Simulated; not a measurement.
# Zr2W4, PBE with spin-orbit coupling: a self-consistent calculation at fixed positions

Program: an electronic-structure code (development build), plane waves with its own PAW datasets. The cell is a known structure type with other elements put in, at an estimated volume. It was generated, and needn't be a real material.

## Input

Lengths are in Å, energies in eV and positions fractional. Keys for the starting density, mixing and convergence are left out.

```yaml
crystal:
  lattice:
    - [0.0, 3.742805, 3.742805]
    - [3.742805, 0.0, 3.742805]
    - [3.742805, 3.742805, 0.0]
  atoms:
    - { symbol: Zr, position: [0.0, 0.0, 0.0] }
    - { symbol: Zr, position: [0.25, 0.25, 0.25] }
    - { symbol: W, position: [0.625, 0.625, 0.625] }
    - { symbol: W, position: [0.125, 0.625, 0.625] }
    - { symbol: W, position: [0.625, 0.625, 0.125] }
    - { symbol: W, position: [0.625, 0.125, 0.625] }
kpoints:
  mp_grid: { grid: [4, 4, 4], shift: [0.0, 0.0, 0.0] }
magnetization:
  noncollinear: true
  spin_orbit: true
scf:
  occupations: { method: fermi_dirac }
hamiltonian:
  pseudopotentials: { kind: paw_fr }
  xc: pbe
basis:
  ecutwfc: 420
```

## Result

- Free energy: -50007.9039 eV per cell, -8334.6506 eV per atom (its zero depends on the PAW datasets)
- Energy extrapolated to zero smearing: -50007.8748 eV per cell
- Valence electrons: 80
- k-points at the start of the run: 8
- Spin: spinor wavefunctions, with every site's spin moment under 0.01 μB

Electrons near each atom are the smooth valence density's integral over a sphere (radii in Å: Zr 1.40, W 1.40). The spheres may overlap, only waves up to 11 Å⁻¹ are summed, and the values aren't ionic charges.

| Atom | Electrons |
|---|---|
| Zr 1 | 10.08 |
| Zr 2 | 10.08 |
| W 3 | 12.83 |
| W 4 | 12.83 |
| W 5 | 12.83 |
| W 6 | 12.83 |

Long-wave Fourier components of the smooth valence density, as its integral over the cell times exp(-iG·r), in electrons:

| h k l | d, Å | Re | Im |
|---|---|---|---|
| 0 0 1 | 4.322 | -5.98 | 5.98 |
| 0 1 0 | 4.322 | -5.98 | 5.98 |
| 1 0 0 | 4.322 | -5.98 | 5.98 |
| 1 1 1 | 4.322 | -5.98 | -5.98 |
| 0 1 -1 | 2.647 | 10.1 | 0.00 |
| 1 0 -1 | 2.647 | 10.1 | 0.00 |
| 1 1 2 | 2.647 | 10.1 | 0.00 |
| 1 2 1 | 2.647 | 10.1 | 0.00 |
| 1 -1 0 | 2.647 | 10.1 | 0.00 |
| 2 1 1 | 2.647 | 10.1 | 0.00 |
| 0 1 2 | 2.257 | 10.8 | 10.8 |
| 0 2 1 | 2.257 | 10.8 | 10.8 |
| 1 0 2 | 2.257 | 10.8 | 10.8 |
| 1 1 -1 | 2.257 | 10.8 | -10.8 |

This state isn't known to be the ground state.
